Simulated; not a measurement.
# Rb, r2SCAN: a self-consistent calculation at fixed positions

Program: an electronic-structure code (development build), plane waves with its own PAW datasets. The cell matches entry 9012877 of the Crystallography Open Database, at 1.054 times its volume per atom.

## Input

Lengths are in Å, energies in eV and positions fractional. Keys for the starting density, mixing and convergence are left out.

```yaml
crystal:
  lattice:
    - [-2.854032, 2.854032, 2.854032]
    - [2.854032, -2.854032, 2.854032]
    - [2.854032, 2.854032, -2.854032]
  atoms:
    - { symbol: Rb, position: [0.0, 0.0, 0.0] }
kpoints:
  mp_grid: { grid: [5, 5, 5], shift: [0.5, 0.5, 0.5] }
magnetization:
  spin_polarized: false
scf:
  occupations: { method: gaussian, width: 0.0646 }
  lower_state_search: "off"
hamiltonian:
  pseudopotentials: { kind: paw }
  xc: r2scan
basis:
  ecutwfc: 500
```

## Result

- Free energy: -3277.9728 eV per cell, -3277.9728 eV per atom (its zero depends on the PAW datasets)
- Energy extrapolated to zero smearing: -3277.9699 eV per cell
- Valence electrons: 9
- k-points at the start of the run: 10
- Spin: not polarised

Electrons near each atom are the smooth valence density's integral over a sphere (radii in Å: Rb 1.40). The spheres may overlap, only waves up to 11 Å⁻¹ are summed, and the values aren't ionic charges.

| Atom | Electrons |
|---|---|
| Rb 1 | 7.44 |

Long-wave Fourier components of the smooth valence density, as its integral over the cell times exp(-iG·r), in electrons:

| h k l | d, Å | Re | Im |
|---|---|---|---|
| 0 0 1 | 4.036 | 5.55 | 0.00 |
| 0 1 0 | 4.036 | 5.55 | 0.00 |
| 0 1 -1 | 4.036 | 5.55 | 0.00 |
| 1 0 0 | 4.036 | 5.55 | 0.00 |
| 1 0 -1 | 4.036 | 5.55 | 0.00 |
| 1 -1 0 | 4.036 | 5.55 | 0.00 |
| 1 1 -1 | 2.854 | 3.93 | 0.00 |
| 1 -1 1 | 2.854 | 3.93 | 0.00 |
| 1 -1 -1 | 2.854 | 3.93 | 0.00 |
| 0 1 1 | 2.330 | 2.76 | 0.00 |
| 0 1 -2 | 2.330 | 2.76 | 0.00 |
| 1 0 1 | 2.330 | 2.76 | 0.00 |
| 1 0 -2 | 2.330 | 2.76 | 0.00 |
| 1 -2 0 | 2.330 | 2.76 | 0.00 |

This state isn't known to be the ground state.
